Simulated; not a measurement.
# SiCaF6, r2SCAN: a self-consistent calculation at fixed positions

Program: an electronic-structure code (development build), plane waves with its own PAW datasets. The cell is a known structure type with other elements put in, at an estimated volume. It was generated, and needn't be a real material.

## Input

Lengths are in Å, energies in eV and positions fractional. Keys for the starting density, mixing and convergence are left out.

```yaml
crystal:
  lattice:
    - [4.539981, 0.0, 0.0]
    - [-0.62949, 4.49613, 0.0]
    - [-0.62949, -0.723759, 4.437492]
  atoms:
    - { symbol: Si, position: [0.0, 0.0, 0.0] }
    - { symbol: Ca, position: [0.5, 0.5, 0.5] }
    - { symbol: F, position: [0.746, 0.746, 0.085] }
    - { symbol: F, position: [0.085, 0.746, 0.746] }
    - { symbol: F, position: [0.746, 0.085, 0.746] }
    - { symbol: F, position: [0.254, 0.254, 0.915] }
    - { symbol: F, position: [0.254, 0.915, 0.254] }
    - { symbol: F, position: [0.915, 0.254, 0.254] }
kpoints:
  mp_grid: { grid: [4, 4, 4], shift: [0.5, 0.5, 0.5] }
magnetization:
  spin_polarized: false
scf:
  occupations: { method: fermi_dirac }
  lower_state_search: "off"
hamiltonian:
  pseudopotentials: { kind: paw }
  xc: r2scan
basis:
  ecutwfc: 500
```

## Result

- Free energy: -7331.2251 eV per cell, -916.4031 eV per atom (its zero depends on the PAW datasets)
- Energy extrapolated to zero smearing: -7331.2251 eV per cell
- Valence electrons: 56
- k-points at the start of the run: 10
- Spin: not polarised

Electrons near each atom are the smooth valence density's integral over a sphere (radii in Å: Si 1.40, Ca 1.40, F 0.96). The spheres may overlap, only waves up to 11 Å⁻¹ are summed, and the values aren't ionic charges.

| Atom | Electrons |
|---|---|
| Si 1 | 9.51 |
| Ca 2 | 8.14 |
| F 3 | 6.87 |
| F 4 | 6.87 |
| F 5 | 6.87 |
| F 6 | 6.87 |
| F 7 | 6.87 |
| F 8 | 6.87 |

Long-wave Fourier components of the smooth valence density, as the integral over the cell of the density times exp(-iG·r), in electrons:

| h k l | d, Å | Re | Im |
|---|---|---|---|
| 0 1 0 | 4.438 | 5.09 | 0.00 |
| 1 0 0 | 4.438 | 5.09 | 0.00 |
| 0 0 1 | 4.438 | 5.09 | 0.00 |
| 1 0 -1 | 3.426 | 6.52 | 0.00 |
| 1 -1 0 | 3.426 | 6.52 | 0.00 |
| 0 1 -1 | 3.426 | 6.52 | 0.00 |
| 0 1 1 | 2.912 | 5.90 | 0.00 |
| 1 0 1 | 2.912 | 5.90 | 0.00 |
| 1 1 0 | 2.912 | 5.90 | 0.00 |
| 1 1 -1 | 2.712 | 4.72 | 0.00 |
| 1 -1 1 | 2.712 | 4.72 | 0.00 |
| 1 -1 -1 | 2.712 | 4.72 | 0.00 |
| 1 1 1 | 2.228 | -27.8 | 0.00 |
| 0 2 0 | 2.219 | -9.17 | 0.00 |

This state isn't known to be the ground state.
